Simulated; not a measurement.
# S2CuSc, r2SCAN with spin-orbit coupling: a self-consistent calculation at fixed positions

Program: an electronic-structure code (development build), plane waves with its own PAW datasets. The cell is strained, with displaced atoms. It was generated, and needn't be a real material.

## Input

Lengths are in Å, energies in eV and positions fractional. Keys for the starting density, mixing and convergence are left out.

```yaml
crystal:
  lattice:
    - [1.854735, 3.217478, 0.008368]
    - [-1.949236, 3.272038, 0.01751]
    - [-0.014932, 0.024405, 6.273117]
  atoms:
    - { symbol: S, position: [0.329796, 0.340422, 0.7685] }
    - { symbol: S, position: [0.67442, 0.650283, 0.257696] }
    - { symbol: Cu, position: [0.350654, 0.308655, 0.414569], spin: 1, spin_axis: [-0.00238, 0.00389, 0.99999] }
    - { symbol: Sc, position: [0.00117, 0.997248, 0.006999] }
kpoints:
  mp_grid: { grid: [6, 5, 3], shift: [0.0, 0.0, 0.0] }
magnetization:
  noncollinear: true
  spin_orbit: true
scf:
  occupations: { method: fermi_dirac }
hamiltonian:
  pseudopotentials: { kind: paw_fr }
  xc: r2scan
basis:
  ecutwfc: 500
```

## Result

- Free energy: -10586.3059 eV per cell, -2646.5765 eV per atom (its zero depends on the PAW datasets)
- Energy extrapolated to zero smearing: -10586.3056 eV per cell
- Valence electrons: 42
- k-points at the start of the run: 90
- Spin: spinor wavefunctions, with every site's spin moment under 0.01 μB

Electrons near each atom are the smooth valence density's integral over a sphere (radii in Å: S 1.32, Cu 1.40, Sc 1.40). The spheres may overlap, only waves up to 11 Å⁻¹ are summed, and the values aren't ionic charges.

| Atom | Electrons |
|---|---|
| S 1 | 5.44 |
| S 2 | 5.50 |
| Cu 3 | 18.64 |
| Sc 4 | 9.38 |

Long-wave Fourier components of the smooth valence density, as the integral over the cell of the density times exp(-iG·r), in electrons:

| h k l | d, Å | Re | Im |
|---|---|---|---|
| 0 0 1 | 6.273 | -5.60 | -9.38 |
| 0 1 0 | 3.323 | -2.24 | -14.2 |
| 1 1 0 | 3.244 | -4.31 | 12.7 |
| 1 0 0 | 3.240 | -5.10 | -12.1 |
| 0 0 2 | 3.136 | 7.90 | 13.4 |
| 0 1 1 | 2.946 | 7.82 | 13.9 |
| 0 1 -1 | 2.927 | 13.1 | 8.77 |
| 1 1 1 | 2.890 | 14.4 | -6.32 |
| 1 0 -1 | 2.879 | 14.8 | 5.49 |
| 1 0 1 | 2.879 | 11.6 | 13.5 |
| 1 1 -1 | 2.872 | 10.7 | -13.5 |
| 0 1 2 | 2.290 | 14.8 | -10.2 |
| 0 1 -2 | 2.272 | -6.48 | -0.86 |
| 1 1 2 | 2.264 | -6.78 | -1.42 |

This state isn't known to be the ground state.
